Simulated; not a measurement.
# DyO6C3H3, PBE: a self-consistent calculation at fixed positions

Program: an electronic-structure code (development build), plane waves with its own PAW datasets. The cell is strained, with displaced atoms. It was generated, and needn't be a real material.

## Input

Lengths are in Å, energies in eV and positions fractional. Keys for the starting density, mixing and convergence are left out.

```yaml
crystal:
  lattice:
    - [5.445981, 3.030885, 1.33762]
    - [-5.473691, 3.051541, 1.39983]
    - [0.004034, -6.093778, 1.394534]
  atoms:
    - { symbol: Dy, position: [0.066352, 0.066929, 0.068427] }
    - { symbol: O, position: [0.177126, 0.179092, 0.779468] }
    - { symbol: O, position: [0.783432, 0.182722, 0.184229] }
    - { symbol: O, position: [0.184621, 0.787568, 0.185774] }
    - { symbol: O, position: [0.476761, 0.476613, 0.7287] }
    - { symbol: O, position: [0.724915, 0.474937, 0.476536] }
    - { symbol: O, position: [0.480428, 0.73089, 0.477598] }
    - { symbol: C, position: [0.455211, 0.460137, 0.916804] }
    - { symbol: C, position: [0.916452, 0.455464, 0.456428] }
    - { symbol: C, position: [0.46275, 0.925615, 0.462512] }
    - { symbol: H, position: [0.696227, 0.693272, 0.21849] }
    - { symbol: H, position: [0.214702, 0.693748, 0.695033] }
    - { symbol: H, position: [0.694545, 0.216992, 0.694593] }
kpoints:
  mp_grid: { grid: [5, 5, 5], shift: [0.5, 0.0, 0.0] }
magnetization:
  spin_polarized: false
scf:
  occupations: { method: fermi_dirac }
  lower_state_search: "off"
hamiltonian:
  pseudopotentials: { kind: paw }
  xc: pbe
basis:
  ecutwfc: 420
```

## Result

- Free energy: -14809.0281 eV per cell, -1139.1560 eV per atom (its zero depends on the PAW datasets)
- Energy extrapolated to zero smearing: -14808.6099 eV per cell
- Valence electrons: 71
- k-points at the start of the run: 63
- Spin: not polarised

Electrons near each atom are the smooth valence density's integral over a sphere (radii in Å: Dy 1.40, O 0.95, C 1.06, H 0.66). The spheres may overlap, only waves up to 11 Å⁻¹ are summed, and the values aren't ionic charges.

| Atom | Electrons |
|---|---|
| Dy 1 | 17.59 |
| O 2 | 5.89 |
| O 3 | 5.89 |
| O 4 | 5.88 |
| O 5 | 5.93 |
| O 6 | 5.84 |
| O 7 | 5.83 |
| C 8 | 5.32 |
| C 9 | 5.15 |
| C 10 | 5.12 |
| H 11 | 0.81 |
| H 12 | 0.83 |
| H 13 | 0.85 |

Long-wave Fourier components of the smooth valence density, as its integral over the cell times exp(-iG·r), in electrons:

| h k l | d, Å | Re | Im |
|---|---|---|---|
| 1 -1 0 | 5.460 | 15.0 | 0.10 |
| 0 1 -1 | 5.327 | 14.8 | 0.42 |
| 1 0 -1 | 5.310 | 14.9 | 0.00 |
| 0 1 0 | 3.792 | 5.02 | -6.16 |
| 0 0 1 | 3.772 | 4.30 | -6.06 |
| 1 0 0 | 3.762 | 4.63 | -5.74 |
| 1 -2 1 | 3.130 | -0.86 | -1.20 |
| 2 -1 -1 | 3.119 | -0.54 | 0.95 |
| 1 -1 -1 | 3.116 | 15.9 | -10.3 |
| 1 -1 1 | 3.091 | 15.4 | 10.5 |
| 1 1 -1 | 3.055 | 15.6 | 10.3 |
| 1 1 -2 | 3.045 | -0.87 | -0.86 |
| 2 -2 0 | 2.730 | 21.1 | 0.33 |
| 1 -2 0 | 2.716 | 4.81 | 14.2 |

This state isn't known to be the ground state.
